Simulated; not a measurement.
# O9BaTa2Bi2, a composed functional: a self-consistent calculation at fixed positions

Program: an electronic-structure code (development build), plane waves with its own PAW datasets. The cell matches entry 1526608 of the Crystallography Open Database, at 1.003 times its volume per atom.

## Input

Lengths are in Å, energies in eV and positions fractional. Keys for the starting density, mixing and convergence are left out.

```yaml
crystal:
  lattice:
    - [0.0, 3.930087, 0.0]
    - [3.930087, 0.0, 0.0]
    - [1.965043, 1.965043, -12.804986]
  atoms:
    - { symbol: O, position: [0.34032, 0.34032, 0.31936] }
    - { symbol: O, position: [0.65968, 0.65968, 0.68064] }
    - { symbol: Ba, position: [0.0, 0.0, 0.0] }
    - { symbol: Ta, position: [0.412, 0.412, 0.176] }
    - { symbol: Ta, position: [0.588, 0.588, 0.824] }
    - { symbol: O, position: [0.5, 0.5, 0.0] }
    - { symbol: O, position: [0.75, 0.25, 0.5] }
    - { symbol: O, position: [0.25, 0.75, 0.5] }
    - { symbol: O, position: [0.92127, 0.42127, 0.15746] }
    - { symbol: O, position: [0.42127, 0.92127, 0.15746] }
    - { symbol: O, position: [0.07873, 0.57873, 0.84254] }
    - { symbol: O, position: [0.57873, 0.07873, 0.84254] }
    - { symbol: Bi, position: [0.20187, 0.20187, 0.59626] }
    - { symbol: Bi, position: [0.79813, 0.79813, 0.40374] }
kpoints:
  mp_grid: { grid: [5, 5, 2], shift: [0.0, 0.0, 0.5] }
magnetization:
  spin_polarized: false
scf:
  occupations: { method: fermi_dirac }
  lower_state_search: "off"
hamiltonian:
  pseudopotentials: { kind: paw }
  xc: { exchange: rpbe, correlation: lda }
basis:
  ecutwfc: 420
```

## Result

- Free energy: -56307.5703 eV per cell, -4021.9693 eV per atom (its zero depends on the PAW datasets)
- Energy extrapolated to zero smearing: -56307.5701 eV per cell
- Valence electrons: 120
- k-points at the start of the run: 15
- Spin: not polarised

Electrons near each atom are the smooth valence density's integral over a sphere (radii in Å: O 0.95, Ba 1.40, Ta 1.40, Bi 1.40). The spheres may overlap, only waves up to 11 Å⁻¹ are summed, and the values aren't ionic charges.

| Atom | Electrons |
|---|---|
| O 1 | 5.76 |
| O 2 | 5.76 |
| Ba 3 | 7.49 |
| Ta 4 | 11.98 |
| Ta 5 | 11.98 |
| O 6 | 5.75 |
| O 7 | 5.71 |
| O 8 | 5.71 |
| O 9 | 5.86 |
| O 10 | 5.86 |
| O 11 | 5.86 |
| O 12 | 5.86 |
| Bi 13 | 12.55 |
| Bi 14 | 12.55 |

Long-wave Fourier components of the smooth valence density, as its integral over the cell times exp(-iG·r), in electrons:

| h k l | d, Å | Re | Im |
|---|---|---|---|
| 0 0 1 | 12.805 | -0.91 | 0.00 |
| 0 0 2 | 6.402 | 4.33 | 0.00 |
| 0 0 3 | 4.268 | -22.3 | 0.00 |
| 0 1 0 | 3.885 | -13.8 | 0.00 |
| 0 1 1 | 3.885 | -13.8 | 0.00 |
| 1 0 0 | 3.885 | -13.8 | 0.00 |
| 1 0 1 | 3.885 | -13.8 | 0.00 |
| 0 1 -1 | 3.570 | -3.56 | 0.00 |
| 1 0 -1 | 3.570 | -3.56 | 0.00 |
| 0 1 2 | 3.570 | -3.56 | 0.00 |
| 1 0 2 | 3.570 | -3.56 | 0.00 |
| 0 0 4 | 3.201 | -12.9 | 0.00 |
| 0 1 -2 | 3.118 | 24.9 | 0.00 |
| 1 0 -2 | 3.118 | 24.9 | 0.00 |

This state isn't known to be the ground state.
